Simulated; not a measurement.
# NaNi2Se2, r2SCAN with spin-orbit coupling: a self-consistent calculation at fixed positions

Program: an electronic-structure code (development build), plane waves with its own PAW datasets. The cell is a known structure type with other elements put in, then strained and with its atoms displaced. It was generated, and needn't be a real material.

## Input

Lengths are in Å, energies in eV and positions fractional. Keys for the starting density, mixing and convergence are left out.

```yaml
crystal:
  lattice:
    - [-0.020383, 3.638872, -0.050951]
    - [3.591919, -0.020383, -0.012618]
    - [1.807416, 1.896657, -6.319598]
  atoms:
    - { symbol: Na, position: [0.979898, 0.950141, 0.002176] }
    - { symbol: Ni, position: [0.769157, 0.252913, 0.510027] }
    - { symbol: Ni, position: [0.254303, 0.78715, 0.464496] }
    - { symbol: Se, position: [0.312804, 0.317319, 0.331651] }
    - { symbol: Se, position: [0.645178, 0.666381, 0.718908] }
kpoints:
  mp_grid: { grid: [5, 5, 3], shift: [0.5, 0.5, 0.5] }
magnetization:
  noncollinear: true
  spin_orbit: true
scf:
  occupations: { method: fermi_dirac }
hamiltonian:
  pseudopotentials: { kind: paw_fr }
  xc: r2scan
basis:
  ecutwfc: 500
```

## Result

- Free energy: -24125.3536 eV per cell, -4825.0707 eV per atom (its zero depends on the PAW datasets)
- Energy extrapolated to zero smearing: -24125.3032 eV per cell
- Valence electrons: 77
- k-points at the start of the run: 38
- Spin: spinor wavefunctions, with every site's spin moment under 0.01 μB

Electrons near each atom are the smooth valence density's integral over a sphere (radii in Å: Na 1.40, Ni 1.38, Se 1.40). The spheres may overlap, only waves up to 11 Å⁻¹ are summed, and the values aren't ionic charges.

| Atom | Electrons |
|---|---|
| Na 1 | 8.21 |
| Ni 2 | 18.77 |
| Ni 3 | 19.04 |
| Se 4 | 16.67 |
| Se 5 | 15.44 |

Long-wave Fourier components of the smooth valence density, as its integral over the cell times exp(-iG·r), in electrons:

| h k l | d, Å | Re | Im |
|---|---|---|---|
| 0 0 1 | 6.286 | -34.8 | -1.15 |
| 1 0 1 | 3.521 | -13.8 | 1.17 |
| 1 0 0 | 3.469 | -3.54 | -0.78 |
| 0 1 1 | 3.460 | -8.28 | 3.73 |
| 0 1 0 | 3.447 | -1.06 | 1.27 |
| 0 0 2 | 3.143 | 16.9 | 9.49 |
| 1 0 2 | 2.786 | 34.2 | -2.19 |
| 0 1 2 | 2.737 | 19.7 | -3.33 |
| 0 1 -1 | 2.717 | 19.4 | 7.62 |
| 1 0 -1 | 2.710 | 27.9 | 6.23 |
| 1 -1 0 | 2.571 | 0.72 | -0.88 |
| 1 1 1 | 2.541 | -0.21 | 6.03 |
| 1 -1 1 | 2.392 | 21.4 | 2.39 |
| 1 1 2 | 2.377 | 26.3 | 1.76 |

This state isn't known to be the ground state.
